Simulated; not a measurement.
# SeSc, PBE: a self-consistent calculation at fixed positions

Program: an electronic-structure code (development build), plane waves with its own PAW datasets. The cell matches entry 1537916 of the Crystallography Open Database, at 0.981 times its volume per atom.

## Input

Lengths are in Å, energies in eV and positions fractional. Keys for the starting density, mixing and convergence are left out.

```yaml
crystal:
  lattice:
    - [0.0, 2.701042, 2.701042]
    - [2.701042, 0.0, 2.701042]
    - [2.701042, 2.701042, 0.0]
  atoms:
    - { symbol: Se, position: [0.5, 0.5, 0.5] }
    - { symbol: Sc, position: [0.0, 0.0, 0.0] }
kpoints:
  mp_grid: { grid: [6, 6, 6], shift: [0.0, 0.0, 0.0] }
magnetization:
  spin_polarized: false
scf:
  occupations: { method: methfessel_paxton, width: 0.0234 }
  lower_state_search: "off"
hamiltonian:
  pseudopotentials: { kind: paw }
  xc: pbe
basis:
  ecutwfc: 420
```

## Result

- Free energy: -7608.0667 eV per cell, -3804.0333 eV per atom (its zero depends on the PAW datasets)
- Energy extrapolated to zero smearing: -7608.0666 eV per cell
- Valence electrons: 27
- k-points at the start of the run: 16
- Spin: not polarised

Electrons near each atom are the smooth valence density's integral over a sphere (radii in Å: Se 1.40, Sc 1.40). The spheres may overlap, only waves up to 11 Å⁻¹ are summed, and the values aren't ionic charges.

| Atom | Electrons |
|---|---|
| Se 1 | 15.30 |
| Sc 2 | 9.69 |

Long-wave Fourier components of the smooth valence density, as its integral over the cell times exp(-iG·r), in electrons:

| h k l | d, Å | Re | Im |
|---|---|---|---|
| 0 0 1 | 3.119 | -4.66 | 0.00 |
| 0 1 0 | 3.119 | -4.66 | 0.00 |
| 1 0 0 | 3.119 | -4.66 | 0.00 |
| 1 1 1 | 3.119 | -4.66 | 0.00 |
| 0 1 1 | 2.701 | 15.9 | 0.00 |
| 1 0 1 | 2.701 | 15.9 | 0.00 |
| 1 1 0 | 2.701 | 15.9 | 0.00 |
| 0 1 -1 | 1.910 | 11.2 | 0.00 |
| 1 0 -1 | 1.910 | 11.2 | 0.00 |
| 1 1 2 | 1.910 | 11.2 | 0.00 |
| 1 2 1 | 1.910 | 11.2 | 0.00 |
| 1 -1 0 | 1.910 | 11.2 | 0.00 |
| 2 1 1 | 1.910 | 11.2 | 0.00 |
| 0 1 2 | 1.629 | -3.27 | 0.00 |

This state isn't known to be the ground state.
